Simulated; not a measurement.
# CoS4Mo2, r2SCAN with spin-orbit coupling: a self-consistent calculation at fixed positions

Program: an electronic-structure code (development build), plane waves with its own PAW datasets. The cell is strained, with displaced atoms. It was generated, and needn't be a real material.

## Input

Lengths are in Å, energies in eV and positions fractional. Keys for the starting density, mixing and convergence are left out.

```yaml
crystal:
  lattice:
    - [0.035619, 3.320886, -0.24505]
    - [3.620881, -2.0063, 5.360076]
    - [3.151368, 0.417004, -5.483583]
  atoms:
    - { symbol: Co, position: [0.005916, 0.983224, 0.013995], spin: 3, spin_axis: [0.0107, 0.99723, -0.07359] }
    - { symbol: S, position: [0.353977, 0.73037, 0.016649] }
    - { symbol: S, position: [0.626124, 0.281513, 0.986708] }
    - { symbol: S, position: [0.138455, 0.213129, 0.455727] }
    - { symbol: S, position: [0.902056, 0.807274, 0.558643] }
    - { symbol: Mo, position: [0.273356, 0.513498, 0.314638], spin: 2, spin_axis: [0.0107, 0.99723, -0.07359] }
    - { symbol: Mo, position: [0.766794, 0.484302, 0.699311], spin: 2, spin_axis: [0.0107, 0.99723, -0.07359] }
kpoints:
  mp_grid: { grid: [6, 3, 3], shift: [0.0, 0.0, 0.0] }
magnetization:
  noncollinear: true
  spin_orbit: true
scf:
  occupations: { method: gaussian, width: 0.0381 }
hamiltonian:
  pseudopotentials: { kind: paw_fr }
  xc: r2scan
basis:
  ecutwfc: 500
```

## Result

- Free energy: -18679.8818 eV per cell, -2668.5545 eV per atom (its zero depends on the PAW datasets)
- Energy extrapolated to zero smearing: -18679.8812 eV per cell
- Valence electrons: 69
- k-points at the start of the run: 54
- Spin: spinor wavefunctions
- Total spin moment of the cell: about (0.0, 1.8, -0.1) μB

Electrons near each atom are the smooth valence density's integral over a sphere (radii in Å: Co 1.39, S 1.32, Mo 1.40). The spheres may overlap, only waves up to 11 Å⁻¹ are summed, and the values aren't ionic charges. The spin moments are the program's own, under a smooth weight round each atom that overlaps its neighbours', so an atom can show some of a neighbour's spin and they needn't add up to the total.

| Atom | Electrons | Spin moment (x, y, z), μB |
|---|---|---|
| Co 1 | 16.48 | 0.02, 1.92, -0.14 |
| S 2 | 5.52 | 0.00, 0.06, 0.00 |
| S 3 | 5.44 | 0.00, 0.03, 0.00 |
| S 4 | 5.52 | 0.00, 0.02, 0.00 |
| S 5 | 5.38 | 0.00, 0.01, 0.00 |
| Mo 6 | 12.58 | -0.01, -0.32, 0.03 |
| Mo 7 | 12.61 | 0.00, 0.13, -0.01 |

Long-wave Fourier components of the smooth valence density, as its integral over the cell times exp(-iG·r), in electrons:

| h k l | d, Å | Re | Im |
|---|---|---|---|
| 0 1 0 | 5.758 | -6.52 | 1.35 |
| 0 0 1 | 5.696 | 7.57 | -0.67 |
| 0 1 -1 | 5.324 | 18.9 | 3.29 |
| 0 1 1 | 3.396 | 16.9 | 0.38 |
| 1 -1 0 | 3.216 | 12.9 | -2.39 |
| 0 2 -1 | 3.161 | 9.56 | 3.53 |
| 0 1 -2 | 3.130 | 21.2 | 4.73 |
| 1 0 0 | 3.121 | 12.8 | -1.19 |
| 1 -1 1 | 3.098 | 20.7 | -5.51 |
| 0 2 0 | 2.879 | 17.8 | 3.70 |
| 0 0 2 | 2.848 | 9.84 | -1.63 |
| 1 0 -1 | 2.762 | 20.3 | -0.51 |
| 1 -2 1 | 2.743 | 4.24 | -1.04 |
| 1 0 1 | 2.713 | -7.71 | 1.19 |

This state isn't known to be the ground state.
